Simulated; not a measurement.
# C2Cl6F6Pb2, PBE: a self-consistent calculation at fixed positions

Program: an electronic-structure code (development build), plane waves with its own PAW datasets. The cell is a crystal's, with a point defect. It was generated, and needn't be a real material.

## Input

Lengths are in Å, energies in eV and positions fractional. Keys for the starting density, mixing and convergence are left out.

```yaml
crystal:
  lattice:
    - [6.118116, 5.229998, 0.198051]
    - [6.093465, -5.199407, 0.087586]
    - [0.157323, -0.072451, -6.467736]
  atoms:
    - { symbol: C, position: [0.354486, 0.354259, 0.242548] }
    - { symbol: C, position: [0.645035, 0.645355, 0.755914] }
    - { symbol: Cl, position: [0.301919, 0.950067, 0.192422] }
    - { symbol: Cl, position: [0.048841, 0.703081, 0.806975] }
    - { symbol: Cl, position: [0.703775, 0.048498, 0.809507] }
    - { symbol: F, position: [0.949081, 0.300469, 0.192575] }
    - { symbol: F, position: [0.371708, 0.370783, 0.026057] }
    - { symbol: F, position: [0.632876, 0.63107, 0.972939] }
    - { symbol: Cl, position: [0.17165, 0.172515, 0.639638] }
    - { symbol: Cl, position: [0.828499, 0.827651, 0.358575] }
    - { symbol: Pb, position: [0.191172, 0.193577, 0.320627] }
    - { symbol: Pb, position: [0.80743, 0.803876, 0.684112] }
    - { symbol: F, position: [0.519924, 0.292024, 0.31594] }
    - { symbol: F, position: [0.707611, 0.480239, 0.68272] }
    - { symbol: Cl, position: [0.481775, 0.70614, 0.683281] }
    - { symbol: F, position: [0.288797, 0.515073, 0.315106] }
kpoints:
  mp_grid: { grid: [3, 3, 3], shift: [0.5, 0.0, 0.5] }
magnetization:
  spin_polarized: false
scf:
  occupations: { method: fermi_dirac }
  lower_state_search: "off"
hamiltonian:
  pseudopotentials: { kind: paw }
  xc: pbe
basis:
  ecutwfc: 420
```

## Result

- Free energy: -35633.0382 eV per cell, -2227.0649 eV per atom (its zero depends on the PAW datasets)
- Energy extrapolated to zero smearing: -35633.0382 eV per cell
- Valence electrons: 120
- k-points at the start of the run: 14
- Spin: not polarised

Electrons near each atom are the smooth valence density's integral over a sphere (radii in Å: C 1.06, Cl 1.28, F 0.96, Pb 1.40). The spheres may overlap, only waves up to 11 Å⁻¹ are summed, and the values aren't ionic charges.

| Atom | Electrons |
|---|---|
| C 1 | 4.89 |
| C 2 | 5.43 |
| Cl 3 | 6.32 |
| Cl 4 | 6.42 |
| Cl 5 | 6.35 |
| F 6 | 6.60 |
| F 7 | 6.76 |
| F 8 | 6.80 |
| Cl 9 | 6.44 |
| Cl 10 | 6.42 |
| Pb 11 | 12.68 |
| Pb 12 | 13.00 |
| F 13 | 6.74 |
| F 14 | 6.77 |
| Cl 15 | 7.03 |
| F 16 | 6.77 |

Long-wave Fourier components of the smooth valence density, as its integral over the cell times exp(-iG·r), in electrons:

| h k l | d, Å | Re | Im |
|---|---|---|---|
| 1 0 0 | 7.951 | -6.32 | 0.86 |
| 0 1 0 | 7.911 | -8.04 | -0.88 |
| 0 0 1 | 6.468 | -5.59 | -1.09 |
| 1 1 0 | 6.107 | -17.1 | -0.20 |
| 1 -1 0 | 5.214 | 41.8 | -0.43 |
| 1 0 -1 | 5.057 | 27.0 | 0.51 |
| 0 1 1 | 5.050 | -40.0 | 0.83 |
| 1 0 1 | 4.979 | -39.4 | 0.42 |
| 0 1 -1 | 4.966 | 27.5 | -0.04 |
| 1 1 1 | 4.443 | 7.63 | -0.79 |
| 1 1 -1 | 4.439 | 3.49 | -0.21 |
| 1 -1 -1 | 4.103 | -10.0 | -0.24 |
| 1 -1 1 | 4.017 | -4.83 | 2.28 |
| 2 0 0 | 3.975 | -20.5 | 0.34 |

This state isn't known to be the ground state.
